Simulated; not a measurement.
# YbSe, PBE with spin-orbit coupling: a self-consistent calculation at fixed positions

Program: an electronic-structure code (development build), plane waves with its own PAW datasets. The cell is a known structure type with other elements put in, at an estimated volume. It was generated, and needn't be a real material.

## Input

Lengths are in Å, energies in eV and positions fractional. Keys for the starting density, mixing and convergence are left out.

```yaml
crystal:
  lattice:
    - [0.0, 2.798819, 2.798819]
    - [2.798819, 0.0, 2.798819]
    - [2.798819, 2.798819, 0.0]
  atoms:
    - { symbol: Yb, position: [0.0, 0.0, 0.0] }
    - { symbol: Se, position: [0.5, 0.5, 0.5] }
kpoints:
  mp_grid: { grid: [6, 6, 6], shift: [0.0, 0.0, 0.0] }
magnetization:
  noncollinear: true
  spin_orbit: true
scf:
  occupations: { method: fermi_dirac }
hamiltonian:
  pseudopotentials: { kind: paw_fr }
  xc: pbe
basis:
  ecutwfc: 420
```

## Result

- Free energy: -19283.9448 eV per cell, -9641.9724 eV per atom (its zero depends on the PAW datasets)
- Energy extrapolated to zero smearing: -19283.9046 eV per cell
- Valence electrons: 40
- k-points at the start of the run: 16
- Spin: spinor wavefunctions, with every site's spin moment under 0.01 μB

Electrons near each atom are the smooth valence density's integral over a sphere (radii in Å: Yb 1.40, Se 1.40). The spheres may overlap, only waves up to 11 Å⁻¹ are summed, and the values aren't ionic charges.

| Atom | Electrons |
|---|---|
| Yb 1 | 22.18 |
| Se 2 | 15.29 |

Long-wave Fourier components of the smooth valence density, as its integral over the cell times exp(-iG·r), in electrons:

| h k l | d, Å | Re | Im |
|---|---|---|---|
| 0 0 1 | 3.232 | 5.69 | 0.00 |
| 0 1 0 | 3.232 | 5.69 | 0.00 |
| 1 0 0 | 3.232 | 5.69 | 0.00 |
| 1 1 1 | 3.232 | 5.69 | 0.00 |
| 0 1 1 | 2.799 | 26.2 | 0.00 |
| 1 0 1 | 2.799 | 26.2 | 0.00 |
| 1 1 0 | 2.799 | 26.2 | 0.00 |
| 0 1 -1 | 1.979 | 19.4 | 0.00 |
| 1 0 -1 | 1.979 | 19.4 | 0.00 |
| 1 1 2 | 1.979 | 19.4 | 0.00 |
| 1 2 1 | 1.979 | 19.4 | 0.00 |
| 1 -1 0 | 1.979 | 19.4 | 0.00 |
| 2 1 1 | 1.979 | 19.4 | 0.00 |
| 0 1 2 | 1.688 | 3.22 | 0.00 |

This state isn't known to be the ground state.
